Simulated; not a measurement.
# LuH2, a composed functional: a self-consistent calculation at fixed positions

Program: an electronic-structure code (development build), plane waves with its own PAW datasets. The cell is strained, with displaced atoms. It was generated, and needn't be a real material.

## Input

Lengths are in Å, energies in eV and positions fractional. Keys for the starting density, mixing and convergence are left out.

```yaml
crystal:
  lattice:
    - [0.02559, 2.511359, 2.547203]
    - [2.548755, 0.003806, 2.568987]
    - [2.539351, 2.523738, 0.01321]
  atoms:
    - { symbol: Lu, position: [0.998337, 0.007768, 0.999811] }
    - { symbol: H, position: [0.247866, 0.254934, 0.258574] }
    - { symbol: H, position: [0.745656, 0.752169, 0.747631] }
kpoints:
  mp_grid: { grid: [6, 6, 6], shift: [0.0, 0.5, 0.0] }
magnetization:
  spin_polarized: false
scf:
  occupations: { method: cold, width: 0.0593 }
  lower_state_search: "off"
hamiltonian:
  pseudopotentials: { kind: paw }
  xc: { exchange: r2scan, correlation: pbesol }
basis:
  ecutwfc: 500
```

## Result

- Free energy: -14790.1932 eV per cell, -4930.0644 eV per atom (its zero depends on the PAW datasets)
- Energy extrapolated to zero smearing: -14790.1930 eV per cell
- Valence electrons: 27
- k-points at the start of the run: 108
- Spin: not polarised

Electrons near each atom are the smooth valence density's integral over a sphere (radii in Å: Lu 1.40, H 0.66). The spheres may overlap, only waves up to 11 Å⁻¹ are summed, and the values aren't ionic charges.

| Atom | Electrons |
|---|---|
| Lu 1 | 22.89 |
| H 2 | 0.72 |
| H 3 | 0.72 |

Long-wave Fourier components of the smooth valence density, as its integral over the cell times exp(-iG·r), in electrons:

| h k l | d, Å | Re | Im |
|---|---|---|---|
| 1 1 1 | 2.941 | 17.0 | -0.63 |
| 0 1 0 | 2.935 | 16.9 | -0.83 |
| 0 0 1 | 2.921 | 16.8 | 0.02 |
| 1 0 0 | 2.901 | 16.8 | 0.17 |
| 1 1 0 | 2.551 | 14.2 | -0.59 |
| 0 1 1 | 2.531 | 14.1 | -0.68 |
| 1 0 1 | 2.516 | 14.0 | 0.18 |
| 1 2 1 | 1.809 | 12.1 | -1.00 |
| 0 1 -1 | 1.794 | 12.0 | -0.56 |
| 1 1 2 | 1.790 | 12.0 | -0.43 |
| 2 1 1 | 1.788 | 11.9 | -0.30 |
| 1 0 -1 | 1.785 | 11.9 | 0.14 |
| 1 -1 0 | 1.778 | 11.8 | 0.69 |
| 1 2 0 | 1.542 | 8.96 | -0.78 |

This state isn't known to be the ground state.
